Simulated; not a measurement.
# VF3K, a composed functional: a self-consistent calculation at fixed positions

Program: an electronic-structure code (development build), plane waves with its own PAW datasets. The cell is strained, with displaced atoms. It was generated, and needn't be a real material.

## Input

Lengths are in Å, energies in eV and positions fractional. Keys for the starting density, mixing and convergence are left out.

```yaml
crystal:
  lattice:
    - [4.09668, 0.049762, 0.013949]
    - [0.049762, 4.168536, -0.011608]
    - [0.013949, -0.011608, 4.262592]
  atoms:
    - { symbol: V, position: [0.507632, 0.524809, 0.512229], spin: 2.0 }
    - { symbol: F, position: [0.5093, 0.473148, 0.998902] }
    - { symbol: F, position: [0.966211, 0.532079, 0.542846] }
    - { symbol: F, position: [0.483223, 0.975266, 0.515776] }
    - { symbol: K, position: [0.022915, 0.020519, 0.003163] }
kpoints:
  mp_grid: { grid: [3, 3, 3], shift: [0, 0, 0] }
magnetization:
  spin_polarized: true
scf:
  occupations: { method: fermi_dirac }
hamiltonian:
  pseudopotentials: { kind: paw }
  xc: { preset: r2scan0, exx: 0.123 }
basis:
  ecutwfc: 500
```

## Result

The hybrid ran on the mesh above. Its free energy and density were then corrected to a 5×4×4 mesh, by adding the change that an r2SCAN run showed between the two meshes.

- Free energy: -6894.0060 eV per cell, -1378.8012 eV per atom (its zero depends on the PAW datasets)
- Valence electrons: 43
- k-points at the start of the run: 14
- Spin: collinear
- Total spin moment of the cell: about 3.0 μB

Electrons near each atom are the smooth valence density's integral over a sphere (radii in Å: V 1.40, F 0.96, K 1.40). The spheres may overlap, only waves up to 11 Å⁻¹ are summed, and the values aren't ionic charges. The spin moments are the program's own, from other spheres that don't overlap.

| Atom | Electrons | Spin moment, μB |
|---|---|---|
| V 1 | 12.52 | 2.09 |
| F 2 | 6.76 | 0.02 |
| F 3 | 6.80 | 0.04 |
| F 4 | 6.80 | 0.04 |
| K 5 | 7.82 | 0.00 |

Long-wave Fourier components of the smooth valence density, as its integral over the cell times exp(-iG·r), in electrons:

| h k l | d, Å | Re | Im |
|---|---|---|---|
| 0 0 1 | 4.263 | -9.65 | 3.01 |
| 0 1 0 | 4.168 | -9.69 | 1.91 |
| 1 0 0 | 4.096 | -10.0 | 0.59 |
| 0 1 -1 | 2.988 | 8.04 | -3.15 |
| 0 1 1 | 2.972 | 7.02 | -6.47 |
| 1 0 1 | 2.963 | 7.69 | -1.22 |
| 1 1 0 | 2.957 | 7.57 | -3.92 |
| 1 0 -1 | 2.943 | 8.23 | -1.46 |
| 1 -1 0 | 2.887 | 7.89 | -2.34 |
| 1 1 1 | 2.431 | 11.2 | 0.97 |
| 1 1 -1 | 2.429 | 10.7 | 3.48 |
| 1 -1 1 | 2.400 | 11.0 | -1.43 |
| 1 -1 -1 | 2.381 | 10.0 | 0.85 |
| 0 0 2 | 2.131 | 21.7 | -4.07 |

This state isn't known to be the ground state. A hybrid can settle in a wrong state on a partly filled d or f shell, so these values are doubtful.
